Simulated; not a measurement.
# Sr2W2Pb2, RPBE: a self-consistent calculation at fixed positions

Program: an electronic-structure code (development build), plane waves with its own PAW datasets. The cell is a known structure type with other elements put in, at an estimated volume. It was generated, and needn't be a real material.

## Input

Lengths are in Å, energies in eV and positions fractional. Keys for the starting density, mixing and convergence are left out.

```yaml
crystal:
  lattice:
    - [4.3172512, 0.0, 0.0]
    - [0.0, 4.3172512, 0.0]
    - [0.0, 0.0, 8.34609299]
  atoms:
    - { symbol: Sr, position: [0.0, 0.5, 0.2] }
    - { symbol: Sr, position: [0.5, 0.0, 0.8] }
    - { symbol: W, position: [0.0, 0.0, 0.0], spin: 1, spin_axis: [0.64767, -0.07823, -0.7579] }
    - { symbol: W, position: [0.5, 0.5, 0.0], spin: 1, spin_axis: [0.75155, 0.37967, -0.53947] }
    - { symbol: Pb, position: [0.0, 0.5, 0.7] }
    - { symbol: Pb, position: [0.5, 0.0, 0.3] }
kpoints:
  mp_grid: { grid: [4, 4, 2], shift: [0.0, 0.0, 0.0] }
magnetization:
  noncollinear: true
  spin_orbit: false
scf:
  occupations: { method: fermi_dirac }
hamiltonian:
  pseudopotentials: { kind: paw }
  xc: rpbe
basis:
  ecutwfc: 420
```

## Result

- Free energy: -51731.0038 eV per cell, -8621.8340 eV per atom (its zero depends on the PAW datasets)
- Energy extrapolated to zero smearing: -51730.9351 eV per cell
- Valence electrons: 76
- k-points at the start of the run: 12
- Spin: spinor wavefunctions, with every site's spin moment under 0.01 μB

Electrons near each atom are the smooth valence density's integral over a sphere (radii in Å: Sr 1.40, W 1.40, Pb 1.40). The spheres may overlap, only waves up to 11 Å⁻¹ are summed, and the values aren't ionic charges.

| Atom | Electrons |
|---|---|
| Sr 1 | 8.59 |
| Sr 2 | 8.59 |
| W 3 | 12.47 |
| W 4 | 12.47 |
| Pb 5 | 12.07 |
| Pb 6 | 12.07 |

Long-wave Fourier components of the smooth valence density, as its integral over the cell times exp(-iG·r), in electrons:

| h k l | d, Å | Re | Im |
|---|---|---|---|
| 0 0 1 | 8.346 | 23.3 | 0.00 |
| 0 0 2 | 4.173 | -6.62 | 0.00 |
| 0 1 1 | 3.835 | 0.00 | -6.31 |
| 0 1 -1 | 3.835 | 0.00 | 6.31 |
| 1 0 1 | 3.835 | 0.00 | 6.31 |
| 1 0 -1 | 3.835 | 0.00 | -6.31 |
| 1 1 0 | 3.053 | -9.69 | 0.00 |
| 1 -1 0 | 3.053 | -9.69 | 0.00 |
| 0 1 2 | 3.001 | 0.00 | 14.3 |
| 0 1 -2 | 3.001 | 0.00 | -14.3 |
| 1 0 2 | 3.001 | 0.00 | -14.3 |
| 1 0 -2 | 3.001 | 0.00 | 14.3 |
| 1 1 1 | 2.867 | 15.5 | 0.00 |
| 1 1 -1 | 2.867 | 15.5 | 0.00 |

This state isn't known to be the ground state.
